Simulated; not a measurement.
# Rb2Fe4S6, PBEsol +U: a self-consistent calculation at fixed positions

Program: an electronic-structure code (development build), plane waves with its own PAW datasets. The cell is disordered. It was generated, and needn't be a real material.

## Input

Lengths are in Å, energies in eV and positions fractional. Keys for the starting density, mixing and convergence are left out.

```yaml
crystal:
  lattice:
    - [7.293644, -0.223134, 1.509733]
    - [-0.567114, 5.60454, 1.123093]
    - [1.392233, 1.182375, 8.316062]
  atoms:
    - { symbol: Rb, position: [0.644934, 0.663969, 0.411285] }
    - { symbol: Rb, position: [0.425553, 0.678608, 0.910754] }
    - { symbol: Fe, position: [0.719799, 0.077285, 0.992507], spin: 4.0 }
    - { symbol: Fe, position: [0.944172, 0.242154, 0.491204], spin: 4.0 }
    - { symbol: Fe, position: [0.305904, 0.010556, 0.545254], spin: -4.0 }
    - { symbol: Fe, position: [0.964179, 0.271501, 0.142629], spin: 4.0 }
    - { symbol: S, position: [0.31151, 0.228725, 0.781459] }
    - { symbol: S, position: [0.549655, 0.306153, 0.210553] }
    - { symbol: S, position: [0.828903, 0.499796, 0.710472] }
    - { symbol: S, position: [0.931168, 0.860941, 0.779361] }
    - { symbol: S, position: [0.241765, 0.657587, 0.331309] }
    - { symbol: S, position: [0.027173, 0.885573, 0.028635] }
kpoints:
  mp_grid: { grid: [3, 4, 3], shift: [0.5, 0.0, 0.5] }
magnetization:
  spin_polarized: true
scf:
  occupations: { method: fermi_dirac }
hamiltonian:
  pseudopotentials: { kind: paw }
  xc: pbesol
  hubbard:
    projectors: all-electron-ortho-atomic
    sites: [{ species: Fe, l: d, u_eff: 5.43 }]
basis:
  ecutwfc: 420
```

## Result

- Free energy: -29526.3401 eV per cell, -2460.5283 eV per atom (its zero depends on the PAW datasets)
- Energy extrapolated to zero smearing: -29526.2493 eV per cell
- Valence electrons: 118
- k-points at the start of the run: 19
- Spin: collinear
- Total spin moment of the cell: about 6.8 μB

Electrons near each atom are the smooth valence density's integral over a sphere (radii in Å: Rb 1.40, Fe 1.40, S 1.32). The spheres may overlap, only waves up to 11 Å⁻¹ are summed, and the values aren't ionic charges. The spin moments are the program's own, from other spheres that don't overlap.

| Atom | Electrons | Spin moment, μB |
|---|---|---|
| Rb 1 | 7.48 | 0.00 |
| Rb 2 | 7.49 | 0.00 |
| Fe 3 | 14.80 | 3.58 |
| Fe 4 | 14.75 | 3.67 |
| Fe 5 | 14.68 | -3.66 |
| Fe 6 | 14.90 | 3.01 |
| S 7 | 5.08 | -0.12 |
| S 8 | 5.11 | 0.01 |
| S 9 | 5.15 | 0.01 |
| S 10 | 5.17 | -0.05 |
| S 11 | 5.02 | -0.02 |
| S 12 | 5.09 | -0.06 |

Long-wave Fourier components of the smooth valence density, as its integral over the cell times exp(-iG·r), in electrons:

| h k l | d, Å | Re | Im |
|---|---|---|---|
| 0 0 1 | 7.412 | -0.38 | -2.97 |
| 1 0 0 | 6.798 | 14.6 | 8.87 |
| 1 0 1 | 6.470 | 4.81 | 11.2 |
| 0 1 1 | 5.351 | -6.64 | 7.86 |
| 0 1 0 | 5.326 | 16.7 | -22.2 |
| 1 -1 0 | 4.729 | -10.4 | 16.9 |
| 1 1 1 | 4.352 | 7.84 | 23.3 |
| 1 0 -1 | 4.234 | -6.56 | 22.5 |
| 1 -1 -1 | 4.071 | -17.5 | 10.1 |
| 1 0 2 | 3.998 | 1.45 | -9.90 |
| 1 -1 1 | 3.907 | 11.7 | 23.0 |
| 1 1 0 | 3.805 | 11.0 | -24.0 |
| 0 1 2 | 3.753 | 3.30 | -15.5 |
| 0 1 -1 | 3.727 | 11.9 | -7.42 |

This state isn't known to be the ground state.
